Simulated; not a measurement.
# Ho2Fe6Si2, r2SCAN +U: a self-consistent calculation at fixed positions

Program: an electronic-structure code (development build), plane waves with its own PAW datasets. The cell is a known structure type with other elements put in, at an estimated volume. It was generated, and needn't be a real material.

## Input

Lengths are in Å, energies in eV and positions fractional. Keys for the starting density, mixing and convergence are left out.

```yaml
crystal:
  lattice:
    - [4.2840998, 0.0, 0.0]
    - [0.0, 8.56819961, 0.0]
    - [0.0, 0.0, 4.2840998]
  atoms:
    - { symbol: Ho, position: [0.0, 0.0, 0.0] }
    - { symbol: Ho, position: [0.0, 0.5, 0.0] }
    - { symbol: Fe, position: [0.0, 0.25, 0.5] }
    - { symbol: Fe, position: [0.0, 0.75, 0.5] }
    - { symbol: Fe, position: [0.5, 0.0, 0.5] }
    - { symbol: Fe, position: [0.5, 0.5, 0.5] }
    - { symbol: Fe, position: [0.5, 0.25, 0.0] }
    - { symbol: Fe, position: [0.5, 0.75, 0.0] }
    - { symbol: Si, position: [0.5, 0.25, 0.5] }
    - { symbol: Si, position: [0.5, 0.75, 0.5] }
kpoints:
  mp_grid: { grid: [4, 2, 4], shift: [0.0, 0.0, 0.0] }
magnetization:
  spin_polarized: true
scf:
  occupations: { method: fermi_dirac }
hamiltonian:
  pseudopotentials: { kind: paw }
  xc: r2scan
  hubbard:
    projectors: all-electron-ortho-atomic
    sites:
      - { species: Fe, l: d, u_eff: 6.65 }
      - { species: Ho, l: f, u_eff: 7.1 }
basis:
  ecutwfc: 500
```

## Result

- Free energy: -50839.5428 eV per cell, -5083.9543 eV per atom (its zero depends on the PAW datasets)
- Energy extrapolated to zero smearing: -50839.4837 eV per cell
- Valence electrons: 146
- k-points at the start of the run: 20 (the crystal's symmetry wasn't imposed)
- Spin: collinear
- Total spin moment of the cell: about 0.1 μB

Electrons near each atom are the smooth valence density's integral over a sphere (radii in Å: Ho 1.40, Fe 1.40, Si 1.40). The spheres may overlap, only waves up to 11 Å⁻¹ are summed, and the values aren't ionic charges. The spin moments are the program's own, from other spheres that don't overlap.

| Atom | Electrons | Spin moment, μB |
|---|---|---|
| Ho 1 | 18.77 | 4.17 |
| Ho 2 | 18.77 | -4.17 |
| Fe 3 | 15.89 | -2.57 |
| Fe 4 | 15.89 | -2.57 |
| Fe 5 | 15.90 | -2.58 |
| Fe 6 | 15.90 | 2.58 |
| Fe 7 | 15.89 | 2.57 |
| Fe 8 | 15.89 | 2.57 |
| Si 9 | 4.89 | 0.00 |
| Si 10 | 4.89 | 0.00 |

Long-wave Fourier components of the smooth valence density, as its integral over the cell times exp(-iG·r), in electrons:

| h k l | d, Å | Re | Im |
|---|---|---|---|
| 0 2 0 | 4.284 | 1.40 | 0.00 |
| 0 0 1 | 4.284 | 1.42 | 0.00 |
| 1 0 0 | 4.284 | 1.42 | 0.00 |
| 0 2 1 | 3.029 | 6.13 | 0.00 |
| 0 2 -1 | 3.029 | 6.13 | 0.00 |
| 1 2 0 | 3.029 | 6.13 | 0.00 |
| 1 -2 0 | 3.029 | 6.13 | 0.00 |
| 1 0 1 | 3.029 | 6.15 | 0.00 |
| 1 0 -1 | 3.029 | 6.15 | 0.00 |
| 1 2 1 | 2.473 | 82.5 | 0.00 |
| 1 2 -1 | 2.473 | 82.5 | 0.00 |
| 1 -2 1 | 2.473 | 82.5 | 0.00 |
| 1 -2 -1 | 2.473 | 82.5 | 0.00 |
| 0 4 0 | 2.142 | 74.4 | 0.00 |

This state isn't known to be the ground state. An open f shell has many self-consistent states, and a run often ends in a higher one.
